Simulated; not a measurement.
# In2Se4Tl2, PBE: a self-consistent calculation at fixed positions

Program: an electronic-structure code (development build), plane waves with its own PAW datasets. The cell is strained, with displaced atoms. It was generated, and needn't be a real material.

## Input

Lengths are in Å, energies in eV and positions fractional. Keys for the starting density, mixing and convergence are left out.

```yaml
crystal:
  lattice:
    - [-4.172299, 4.122539, 3.5107]
    - [4.15646, -4.211047, 3.596462]
    - [4.131841, 4.170589, -3.615154]
  atoms:
    - { symbol: In, position: [0.754915, 0.263549, 0.505729] }
    - { symbol: In, position: [0.221877, 0.756964, 0.474888] }
    - { symbol: Se, position: [0.675279, 0.181045, 0.859412] }
    - { symbol: Se, position: [0.24366, 0.375129, 0.563749] }
    - { symbol: Se, position: [0.301792, 0.836457, 0.158238] }
    - { symbol: Se, position: [0.81436, 0.63524, 0.46083] }
    - { symbol: Tl, position: [0.270056, 0.235409, 0.006077] }
    - { symbol: Tl, position: [0.735272, 0.77293, 0.961162] }
kpoints:
  mp_grid: { grid: [4, 4, 3], shift: [0.5, 0.0, 0.0] }
magnetization:
  spin_polarized: false
scf:
  occupations: { method: fermi_dirac }
  lower_state_search: "off"
hamiltonian:
  pseudopotentials: { kind: paw }
  xc: pbe
basis:
  ecutwfc: 420
```

## Result

- Free energy: -55963.6865 eV per cell, -6995.4608 eV per atom (its zero depends on the PAW datasets)
- Energy extrapolated to zero smearing: -55963.6859 eV per cell
- Valence electrons: 116
- k-points at the start of the run: 24
- Spin: not polarised

Electrons near each atom are the smooth valence density's integral over a sphere (radii in Å: In 1.40, Se 1.40, Tl 1.40). The spheres may overlap, only waves up to 11 Å⁻¹ are summed, and the values aren't ionic charges.

| Atom | Electrons |
|---|---|
| In 1 | 11.33 |
| In 2 | 11.43 |
| Se 3 | 14.86 |
| Se 4 | 14.86 |
| Se 5 | 14.95 |
| Se 6 | 15.06 |
| Tl 7 | 11.15 |
| Tl 8 | 11.16 |

Long-wave Fourier components of the smooth valence density, as the integral over the cell of the density times exp(-iG·r), in electrons:

| h k l | d, Å | Re | Im |
|---|---|---|---|
| 1 -1 0 | 5.891 | -13.1 | -8.73 |
| 0 0 1 | 5.833 | -10.7 | 2.03 |
| 0 1 -1 | 5.463 | 3.14 | 0.08 |
| 1 0 -1 | 5.407 | 0.41 | 3.36 |
| 0 1 0 | 5.382 | -4.03 | -0.16 |
| 1 0 0 | 5.330 | -4.80 | -1.76 |
| 1 -1 1 | 4.145 | -2.13 | 8.85 |
| 1 -1 -1 | 4.144 | 16.8 | -2.12 |
| 1 1 -1 | 3.553 | 14.7 | 1.74 |
| 1 -2 1 | 3.325 | 40.2 | -1.77 |
| 0 1 -2 | 3.310 | -16.8 | -3.42 |
| 1 -2 0 | 3.306 | -30.9 | 0.39 |
| 1 0 -2 | 3.297 | 41.3 | 3.26 |
| 2 -1 -1 | 3.287 | -36.9 | 2.95 |

This state isn't known to be the ground state.
